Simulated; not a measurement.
# La2O3Be, a composed functional: a self-consistent calculation at fixed positions

Program: an electronic-structure code (development build), plane waves with its own PAW datasets. The cell is a crystal's, with a point defect. It was generated, and needn't be a real material.

## Input

Lengths are in Å, energies in eV and positions fractional. Keys for the starting density, mixing and convergence are left out.

```yaml
crystal:
  lattice:
    - [3.910491, -0.001764, 0.018916]
    - [-1.956773, 3.504609, -0.050672]
    - [0.029458, -0.074109, 6.287191]
  atoms:
    - { symbol: La, position: [0.341109, 0.681149, 0.262849] }
    - { symbol: La, position: [0.657157, 0.338183, 0.75281] }
    - { symbol: O, position: [0.249507, 0.256204, 0.003998] }
    - { symbol: O, position: [0.730457, 0.999295, 0.008474] }
    - { symbol: O, position: [0.026952, 0.769166, 0.010786] }
    - { symbol: Be, position: [0.998285, 0.965432, 0.398852] }
kpoints:
  mp_grid: { grid: [5, 5, 3], shift: [0.0, 0.0, 0.5] }
magnetization:
  spin_polarized: false
scf:
  occupations: { method: fermi_dirac, width: 0.0386 }
  lower_state_search: "off"
hamiltonian:
  pseudopotentials: { kind: paw }
  xc:
    exchange: { pbe: { weight: 1.0, kappa: 0.603, mu: 0.1642 } }
    correlation: lyp
basis:
  ecutwfc: 420
```

## Result

- Free energy: -14140.8757 eV per cell, -2356.8126 eV per atom (its zero depends on the PAW datasets)
- Energy extrapolated to zero smearing: -14140.8620 eV per cell
- Valence electrons: 42
- k-points at the start of the run: 38
- Spin: not polarised

Electrons near each atom are the smooth valence density's integral over a sphere (radii in Å: La 1.40, O 0.95, Be 1.31). The spheres may overlap, only waves up to 11 Å⁻¹ are summed, and the values aren't ionic charges.

| Atom | Electrons |
|---|---|
| La 1 | 8.82 |
| La 2 | 8.49 |
| O 3 | 5.70 |
| O 4 | 5.68 |
| O 5 | 5.68 |
| Be 6 | 2.12 |

Long-wave Fourier components of the smooth valence density, as its integral over the cell times exp(-iG·r), in electrons:

| h k l | d, Å | Re | Im |
|---|---|---|---|
| 0 0 1 | 6.286 | 15.0 | -1.82 |
| 0 1 0 | 3.503 | 1.04 | 0.47 |
| 1 -1 0 | 3.416 | -0.10 | -0.36 |
| 1 0 0 | 3.413 | -0.60 | -0.78 |
| 0 0 2 | 3.143 | 5.24 | 0.31 |
| 0 1 -1 | 3.091 | -3.54 | 0.53 |
| 0 1 1 | 3.030 | 11.9 | -1.44 |
| 1 -1 1 | 3.026 | 10.3 | 0.09 |
| 1 0 -1 | 3.004 | 10.1 | 0.15 |
| 1 0 1 | 2.996 | -3.51 | -1.06 |
| 1 -1 -1 | 2.977 | -3.81 | -0.14 |
| 0 1 -2 | 2.367 | 6.28 | 0.36 |
| 1 -1 2 | 2.336 | 4.91 | 0.20 |
| 1 0 -2 | 2.316 | 5.16 | -0.14 |

This state isn't known to be the ground state.
